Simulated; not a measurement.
# Bi4Pt6O4, r2SCAN: a self-consistent calculation at fixed positions

Program: an electronic-structure code (development build), plane waves with its own PAW datasets. The cell is a known structure type with other elements put in, then strained and with its atoms displaced. It was generated, and needn't be a real material.

## Input

Lengths are in Å, energies in eV and positions fractional. Keys for the starting density, mixing and convergence are left out.

```yaml
crystal:
  lattice:
    - [-3.998554, 3.874151, 3.908389]
    - [3.913423, -3.81038, 3.759488]
    - [3.982405, 3.794231, -3.844619]
  atoms:
    - { symbol: Bi, position: [0.533746, 0.002843, 0.492251] }
    - { symbol: Bi, position: [0.004342, 0.00382, 0.007321] }
    - { symbol: Bi, position: [0.977868, 0.473617, 0.481381] }
    - { symbol: Bi, position: [0.468806, 0.475303, 0.974492] }
    - { symbol: Pt, position: [0.258197, 0.54368, 0.287435] }
    - { symbol: Pt, position: [0.739291, 0.95495, 0.210792] }
    - { symbol: Pt, position: [0.276626, 0.246849, 0.520775] }
    - { symbol: Pt, position: [0.211142, 0.76278, 0.954623] }
    - { symbol: Pt, position: [0.528507, 0.278587, 0.245436] }
    - { symbol: Pt, position: [0.94671, 0.191037, 0.744439] }
    - { symbol: O, position: [0.913783, 0.491409, 0.976851] }
    - { symbol: O, position: [0.006226, 0.941043, 0.491085] }
    - { symbol: O, position: [0.544411, 0.561005, 0.564074] }
    - { symbol: O, position: [0.510843, 0.002777, 0.959923] }
kpoints:
  mp_grid: { grid: [4, 4, 4], shift: [0.0, 0.0, 0.0] }
magnetization:
  spin_polarized: false
scf:
  occupations: { method: fermi_dirac }
  lower_state_search: "off"
hamiltonian:
  pseudopotentials: { kind: paw }
  xc: r2scan
basis:
  ecutwfc: 500
```

## Result

- Free energy: -127126.9187 eV per cell, -9080.4942 eV per atom (its zero depends on the PAW datasets)
- Energy extrapolated to zero smearing: -127126.8541 eV per cell
- Valence electrons: 192
- k-points at the start of the run: 36
- Spin: not polarised

Electrons near each atom are the smooth valence density's integral over a sphere (radii in Å: Bi 1.40, Pt 1.40, O 0.95). The spheres may overlap, only waves up to 11 Å⁻¹ are summed, and the values aren't ionic charges.

| Atom | Electrons |
|---|---|
| Bi 1 | 13.31 |
| Bi 2 | 13.19 |
| Bi 3 | 13.09 |
| Bi 4 | 13.10 |
| Pt 5 | 17.21 |
| Pt 6 | 17.37 |
| Pt 7 | 17.31 |
| Pt 8 | 17.24 |
| Pt 9 | 17.33 |
| Pt 10 | 17.47 |
| O 11 | 5.47 |
| O 12 | 5.55 |
| O 13 | 5.56 |
| O 14 | 5.61 |

Long-wave Fourier components of the smooth valence density, as its integral over the cell times exp(-iG·r), in electrons:

| h k l | d, Å | Re | Im |
|---|---|---|---|
| 1 0 -1 | 5.561 | 0.78 | -22.6 |
| 1 -1 0 | 5.511 | 1.35 | 21.2 |
| 0 0 1 | 5.490 | -0.29 | -19.9 |
| 1 0 0 | 5.467 | -1.40 | -16.1 |
| 0 1 0 | 5.441 | 4.58 | -21.5 |
| 0 1 -1 | 5.377 | 2.56 | 20.1 |
| 1 -1 -1 | 3.947 | -2.47 | -6.02 |
| 1 -1 1 | 3.834 | -2.35 | -3.34 |
| 1 1 -1 | 3.833 | -2.36 | -4.82 |
| 2 -1 -1 | 3.228 | -7.20 | 28.9 |
| 1 0 -2 | 3.201 | -10.3 | -24.0 |
| 2 0 -1 | 3.188 | 10.1 | -18.3 |
| 2 -1 0 | 3.178 | -10.1 | 12.6 |
| 0 1 1 | 3.173 | 8.55 | 22.8 |

This state isn't known to be the ground state.
